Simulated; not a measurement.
# F12Bi2Ag, r2SCAN: a self-consistent calculation at fixed positions

Program: an electronic-structure code (development build), plane waves with its own PAW datasets. The cell is strained, with displaced atoms. It was generated, and needn't be a real material.

## Input

Lengths are in Å, energies in eV and positions fractional. Keys for the starting density, mixing and convergence are left out.

```yaml
crystal:
  lattice:
    - [5.123188, 0.050043, -0.000646]
    - [2.35654, 5.118625, 0.076894]
    - [0.184715, 2.44219, 8.83488]
  atoms:
    - { symbol: F, position: [0.324697, 0.232731, 0.218915] }
    - { symbol: F, position: [0.675655, 0.756, 0.777909] }
    - { symbol: F, position: [0.135787, 0.802888, 0.286404] }
    - { symbol: F, position: [0.873392, 0.213681, 0.718604] }
    - { symbol: F, position: [0.684093, 0.746307, 0.133121] }
    - { symbol: F, position: [0.326457, 0.233081, 0.873265] }
    - { symbol: F, position: [0.769941, 0.223977, 0.36533] }
    - { symbol: F, position: [0.226757, 0.772968, 0.620515] }
    - { symbol: Bi, position: [0.723613, 0.014213, 0.231642] }
    - { symbol: Bi, position: [0.270123, 0.986152, 0.771266] }
    - { symbol: F, position: [0.68596, 0.764439, 0.419221] }
    - { symbol: F, position: [0.321126, 0.207196, 0.573984] }
    - { symbol: F, position: [0.798202, 0.260319, 0.050128] }
    - { symbol: F, position: [0.201392, 0.744552, 0.954816] }
    - { symbol: Ag, position: [0.487267, 0.502446, 0.499525] }
kpoints:
  mp_grid: { grid: [4, 4, 2], shift: [0.5, 0.5, 0.0] }
magnetization:
  spin_polarized: false
scf:
  occupations: { method: cold, width: 0.0467 }
  lower_state_search: "off"
hamiltonian:
  pseudopotentials: { kind: paw }
  xc: r2scan
basis:
  ecutwfc: 500
```

## Result

- Free energy: -42134.6920 eV per cell, -2808.9795 eV per atom (its zero depends on the PAW datasets)
- Energy extrapolated to zero smearing: -42134.6934 eV per cell
- Valence electrons: 133
- k-points at the start of the run: 16
- Spin: not polarised

Electrons near each atom are the smooth valence density's integral over a sphere (radii in Å: F 0.96, Bi 1.40, Ag 1.40). The spheres may overlap, only waves up to 11 Å⁻¹ are summed, and the values aren't ionic charges.

| Atom | Electrons |
|---|---|
| F 1 | 6.76 |
| F 2 | 6.73 |
| F 3 | 6.76 |
| F 4 | 6.79 |
| F 5 | 6.68 |
| F 6 | 6.70 |
| F 7 | 6.74 |
| F 8 | 6.71 |
| Bi 9 | 13.53 |
| Bi 10 | 13.49 |
| F 11 | 6.77 |
| F 12 | 6.76 |
| F 13 | 6.67 |
| F 14 | 6.67 |
| Ag 15 | 17.79 |

Long-wave Fourier components of the smooth valence density, as its integral over the cell times exp(-iG·r), in electrons:

| h k l | d, Å | Re | Im |
|---|---|---|---|
| 0 0 1 | 8.797 | -13.8 | -1.12 |
| 0 1 1 | 4.899 | 14.1 | -1.12 |
| 0 1 0 | 4.891 | 14.7 | 0.35 |
| 1 0 0 | 4.608 | -20.8 | -1.20 |
| 1 1 0 | 4.465 | 14.2 | -1.46 |
| 0 0 2 | 4.399 | -11.7 | 0.54 |
| 1 0 -1 | 4.267 | -10.8 | 0.94 |
| 1 1 1 | 4.260 | 9.80 | -1.19 |
| 1 0 1 | 3.919 | 39.1 | 1.82 |
| 0 1 2 | 3.852 | -38.0 | 1.53 |
| 0 1 -1 | 3.841 | 12.6 | -0.97 |
| 1 1 -1 | 3.752 | -35.8 | -0.51 |
| 1 1 2 | 3.412 | 17.0 | 2.12 |
| 1 0 -2 | 3.359 | -13.3 | -2.74 |

This state isn't known to be the ground state.
